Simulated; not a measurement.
# Sn2O6Ta4, r2SCAN: a self-consistent calculation at fixed positions

Program: an electronic-structure code (development build), plane waves with its own PAW datasets. The cell is a known structure type with other elements put in, then strained and with its atoms displaced. It was generated, and needn't be a real material.

## Input

Lengths are in Å, energies in eV and positions fractional. Keys for the starting density, mixing and convergence are left out.

```yaml
crystal:
  lattice:
    - [4.266831, 3.090511, 0.016845]
    - [4.258899, -3.07904, 0.020748]
    - [-0.02085, 0.00313, -4.940659]
  atoms:
    - { symbol: Sn, position: [0.100028, 0.896765, 0.778733] }
    - { symbol: Sn, position: [0.909492, 0.102269, 0.283232] }
    - { symbol: O, position: [0.106865, 0.112994, 0.989919] }
    - { symbol: O, position: [0.883295, 0.877497, 0.493887] }
    - { symbol: O, position: [0.872047, 0.909337, 0.01348] }
    - { symbol: O, position: [0.140342, 0.098895, 0.511765] }
    - { symbol: O, position: [0.372589, 0.609292, 0.806304] }
    - { symbol: O, position: [0.553512, 0.378081, 0.328592] }
    - { symbol: Ta, position: [0.513439, 0.166256, 0.734736] }
    - { symbol: Ta, position: [0.532187, 0.793981, 0.250004] }
    - { symbol: Ta, position: [0.820474, 0.518139, 0.781654] }
    - { symbol: Ta, position: [0.188219, 0.488909, 0.241941] }
kpoints:
  mp_grid: { grid: [4, 4, 4], shift: [0.0, 0.0, 0.0] }
magnetization:
  spin_polarized: false
scf:
  occupations: { method: tetrahedron }
  lower_state_search: "off"
hamiltonian:
  pseudopotentials: { kind: paw }
  xc: r2scan
basis:
  ecutwfc: 500
```

## Result

- Free energy: -55230.8762 eV per cell, -4602.5730 eV per atom (its zero depends on the PAW datasets)
- Valence electrons: 116
- k-points at the start of the run: 36
- Spin: not polarised

Electrons near each atom are the smooth valence density's integral over a sphere (radii in Å: Sn 1.40, O 0.95, Ta 1.40). The spheres may overlap, only waves up to 11 Å⁻¹ are summed, and the values aren't ionic charges.

| Atom | Electrons |
|---|---|
| Sn 1 | 16.74 |
| Sn 2 | 16.05 |
| O 3 | 6.44 |
| O 4 | 6.29 |
| O 5 | 6.34 |
| O 6 | 6.29 |
| O 7 | 5.92 |
| O 8 | 5.91 |
| Ta 9 | 11.30 |
| Ta 10 | 11.30 |
| Ta 11 | 11.32 |
| Ta 12 | 11.61 |

Long-wave Fourier components of the smooth valence density, as its integral over the cell times exp(-iG·r), in electrons:

| h k l | d, Å | Re | Im |
|---|---|---|---|
| 1 0 0 | 5.004 | 13.2 | 0.00 |
| 0 1 0 | 4.992 | 14.3 | 1.19 |
| 0 0 1 | 4.941 | 0.58 | 0.26 |
| 1 1 0 | 4.263 | 16.4 | 2.52 |
| 1 0 -1 | 3.523 | 0.33 | -2.80 |
| 0 1 -1 | 3.522 | 1.16 | 2.79 |
| 1 0 1 | 3.509 | 5.17 | -1.21 |
| 0 1 1 | 3.501 | -4.89 | 6.00 |
| 1 1 -1 | 3.241 | -1.30 | -2.50 |
| 1 1 1 | 3.214 | 1.00 | -1.63 |
| 1 -1 0 | 3.085 | 16.5 | 1.40 |
| 1 -1 1 | 2.618 | 26.0 | -2.19 |
| 1 -1 -1 | 2.615 | -27.9 | 6.79 |
| 2 1 0 | 2.584 | 8.24 | -5.53 |

This state isn't known to be the ground state.
